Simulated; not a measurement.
# In4Sr2As4, a composed functional: a self-consistent calculation at fixed positions

Program: an electronic-structure code (development build), plane waves with its own PAW datasets. The cell matches entry 7707646 of the Crystallography Open Database, at 1.020 times its volume per atom.

## Input

Lengths are in Å, energies in eV and positions fractional. Keys for the starting density, mixing and convergence are left out.

```yaml
crystal:
  lattice:
    - [2.125298, 3.681122, 0.0]
    - [-2.125298, 3.681122, 0.0]
    - [0.0, 0.0, 18.231798]
  atoms:
    - { symbol: In, position: [0.33333, 0.33334, 0.1736] }
    - { symbol: In, position: [0.66667, 0.66666, 0.6736] }
    - { symbol: In, position: [0.33333, 0.33334, 0.3264] }
    - { symbol: In, position: [0.66667, 0.66666, 0.8264] }
    - { symbol: Sr, position: [0.0, 0.0, 0.0] }
    - { symbol: Sr, position: [0.0, 0.0, 0.5] }
    - { symbol: As, position: [0.33333, 0.33334, 0.60916] }
    - { symbol: As, position: [0.66667, 0.66666, 0.10916] }
    - { symbol: As, position: [0.33333, 0.33334, 0.89084] }
    - { symbol: As, position: [0.66667, 0.66666, 0.39084] }
kpoints:
  mp_grid: { grid: [3, 3, 1], shift: [0, 0, 0] }
magnetization:
  spin_polarized: false
scf:
  occupations: { method: fermi_dirac }
hamiltonian:
  pseudopotentials: { kind: paw }
  xc: { preset: r2scan0, exx: 0.187 }
basis:
  ecutwfc: 500
```

## Result

The hybrid ran on the mesh above. Its free energy and density were then corrected to a 5×5×1 mesh, by adding the change that an r2SCAN run showed between the two meshes.

- Free energy: -49020.6074 eV per cell, -4902.0607 eV per atom (its zero depends on the PAW datasets)
- Valence electrons: 132
- k-points at the start of the run: 3
- Spin: not polarised

Electrons near each atom are the smooth valence density's integral over a sphere (radii in Å: In 1.40, Sr 1.40, As 1.40). The spheres may overlap, only waves up to 11 Å⁻¹ are summed, and the values aren't ionic charges.

| Atom | Electrons |
|---|---|
| In 1 | 11.43 |
| In 2 | 11.43 |
| In 3 | 11.43 |
| In 4 | 11.43 |
| Sr 5 | 8.01 |
| Sr 6 | 8.01 |
| As 7 | 14.18 |
| As 8 | 14.18 |
| As 9 | 14.18 |
| As 10 | 14.18 |

Long-wave Fourier components of the smooth valence density, as its integral over the cell times exp(-iG·r), in electrons:

| h k l | d, Å | Re | Im |
|---|---|---|---|
| 0 0 2 | 9.116 | 1.40 | 0.00 |
| 0 0 4 | 4.558 | -46.0 | 0.00 |
| 0 1 0 | 3.681 | -29.3 | 0.00 |
| 1 0 0 | 3.681 | -29.3 | 0.00 |
| 1 1 0 | 3.681 | -29.3 | 0.00 |
| 0 1 1 | 3.608 | -1.92 | 0.00 |
| 0 1 -1 | 3.608 | 1.92 | 0.00 |
| 1 0 1 | 3.608 | -1.92 | 0.00 |
| 1 0 -1 | 3.608 | 1.92 | 0.00 |
| 1 1 1 | 3.608 | 1.92 | 0.00 |
| 1 1 -1 | 3.608 | -1.92 | 0.00 |
| 0 1 2 | 3.413 | 15.9 | 0.00 |
| 0 1 -2 | 3.413 | 15.9 | 0.00 |
| 1 0 2 | 3.413 | 15.9 | 0.00 |

This state isn't known to be the ground state.
